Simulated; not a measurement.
# La4Si4Mg2, a composed functional: a self-consistent calculation at fixed positions

Program: an electronic-structure code (development build), plane waves with its own PAW datasets. The cell is a known structure type with other elements put in, at an estimated volume. It was generated, and needn't be a real material.

## Input

Lengths are in Å, energies in eV and positions fractional. Keys for the starting density, mixing and convergence are left out.

```yaml
crystal:
  lattice:
    - [7.670906, 0.0, 0.0]
    - [0.0, 7.670906, 0.0]
    - [0.0, 0.0, 4.19742]
  atoms:
    - { symbol: La, position: [0.17314, 0.67314, 0.5] }
    - { symbol: La, position: [0.32686, 0.17314, 0.5] }
    - { symbol: La, position: [0.82686, 0.32686, 0.5] }
    - { symbol: La, position: [0.67314, 0.82686, 0.5] }
    - { symbol: Si, position: [0.37478, 0.87478, 0.0] }
    - { symbol: Si, position: [0.12522, 0.37478, 0.0] }
    - { symbol: Si, position: [0.62522, 0.12522, 0.0] }
    - { symbol: Si, position: [0.87478, 0.62522, 0.0] }
    - { symbol: Mg, position: [0.0, 0.0, 0.0] }
    - { symbol: Mg, position: [0.5, 0.5, 0.0] }
kpoints:
  mp_grid: { grid: [3, 3, 4], shift: [0.5, 0.5, 0.0] }
magnetization:
  spin_polarized: false
scf:
  occupations: { method: fermi_dirac }
  lower_state_search: "off"
hamiltonian:
  pseudopotentials: { kind: paw }
  xc: { exchange: { rpw86: 0.42, pbe: 0.58 }, correlation: vwn5 }
basis:
  ecutwfc: 420
```

## Result

- Free energy: -31864.0315 eV per cell, -3186.4032 eV per atom (its zero depends on the PAW datasets)
- Energy extrapolated to zero smearing: -31863.9600 eV per cell
- Valence electrons: 80
- k-points at the start of the run: 9
- Spin: not polarised

Electrons near each atom are the smooth valence density's integral over a sphere (radii in Å: La 1.40, Si 1.40, Mg 1.40). The spheres may overlap, only waves up to 11 Å⁻¹ are summed, and the values aren't ionic charges.

| Atom | Electrons |
|---|---|
| La 1 | 8.29 |
| La 2 | 8.29 |
| La 3 | 8.29 |
| La 4 | 8.29 |
| Si 5 | 3.37 |
| Si 6 | 3.37 |
| Si 7 | 3.37 |
| Si 8 | 3.37 |
| Mg 9 | 8.88 |
| Mg 10 | 8.88 |

Long-wave Fourier components of the smooth valence density, as its integral over the cell times exp(-iG·r), in electrons:

| h k l | d, Å | Re | Im |
|---|---|---|---|
| 1 1 0 | 5.424 | 5.07 | 0.00 |
| 1 -1 0 | 5.424 | 5.07 | 0.00 |
| 0 0 1 | 4.197 | -0.32 | 0.00 |
| 0 2 0 | 3.836 | 2.71 | 0.00 |
| 2 0 0 | 3.836 | 2.71 | 0.00 |
| 1 2 0 | 3.430 | -9.64 | 0.00 |
| 1 -2 0 | 3.430 | 9.64 | 0.00 |
| 2 1 0 | 3.430 | 9.64 | 0.00 |
| 2 -1 0 | 3.430 | -9.64 | 0.00 |
| 1 1 1 | 3.320 | 16.0 | 0.00 |
| 1 1 -1 | 3.320 | 16.0 | 0.00 |
| 1 -1 1 | 3.320 | 16.0 | 0.00 |
| 1 -1 -1 | 3.320 | 16.0 | 0.00 |
| 0 2 1 | 2.831 | 22.0 | 0.00 |

This state isn't known to be the ground state.
